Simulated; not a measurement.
# Ge2BaAl2, PBE: a self-consistent calculation at fixed positions

Program: an electronic-structure code (development build), plane waves with its own PAW datasets. The cell matches entry 1532740 of the Crystallography Open Database, at 0.977 times its volume per atom.

## Input

Lengths are in Å, energies in eV and positions fractional. Keys for the starting density, mixing and convergence are left out.

```yaml
crystal:
  lattice:
    - [0.0, 4.152762, 0.0]
    - [4.152762, 0.0, 0.0]
    - [2.076381, 2.076381, -6.674734]
  atoms:
    - { symbol: Ge, position: [0.36237, 0.36237, 0.27526] }
    - { symbol: Ge, position: [0.63763, 0.63763, 0.72474] }
    - { symbol: Ba, position: [0.0, 0.0, 0.0] }
    - { symbol: Al, position: [0.75, 0.25, 0.5] }
    - { symbol: Al, position: [0.25, 0.75, 0.5] }
kpoints:
  mp_grid: { grid: [5, 5, 3], shift: [0.5, 0.5, 0.5] }
magnetization:
  spin_polarized: false
scf:
  occupations: { method: fermi_dirac }
  lower_state_search: "off"
hamiltonian:
  pseudopotentials: { kind: paw }
  xc: pbe
basis:
  ecutwfc: 420
```

## Result

- Free energy: -15616.4749 eV per cell, -3123.2950 eV per atom (its zero depends on the PAW datasets)
- Energy extrapolated to zero smearing: -15616.4543 eV per cell
- Valence electrons: 44
- k-points at the start of the run: 24
- Spin: not polarised

Electrons near each atom are the smooth valence density's integral over a sphere (radii in Å: Ge 1.40, Ba 1.40, Al 1.40). The spheres may overlap, only waves up to 11 Å⁻¹ are summed, and the values aren't ionic charges.

| Atom | Electrons |
|---|---|
| Ge 1 | 13.15 |
| Ge 2 | 13.15 |
| Ba 3 | 7.33 |
| Al 4 | 2.23 |
| Al 5 | 2.23 |

Long-wave Fourier components of the smooth valence density, as its integral over the cell times exp(-iG·r), in electrons:

| h k l | d, Å | Re | Im |
|---|---|---|---|
| 0 0 1 | 6.675 | -0.66 | 0.00 |
| 0 1 0 | 3.965 | -9.42 | 0.00 |
| 0 1 1 | 3.965 | -9.42 | 0.00 |
| 1 0 0 | 3.965 | -9.42 | 0.00 |
| 1 0 1 | 3.965 | -9.42 | 0.00 |
| 0 0 2 | 3.337 | -14.1 | 0.00 |
| 0 1 2 | 3.036 | 20.2 | 0.00 |
| 0 1 -1 | 3.036 | 20.2 | 0.00 |
| 1 0 2 | 3.036 | 20.2 | 0.00 |
| 1 0 -1 | 3.036 | 20.2 | 0.00 |
| 1 1 1 | 2.936 | 21.6 | 0.00 |
| 1 -1 0 | 2.936 | 21.6 | 0.00 |
| 1 1 0 | 2.688 | 0.38 | 0.00 |
| 1 1 2 | 2.688 | 0.38 | 0.00 |

This state isn't known to be the ground state.
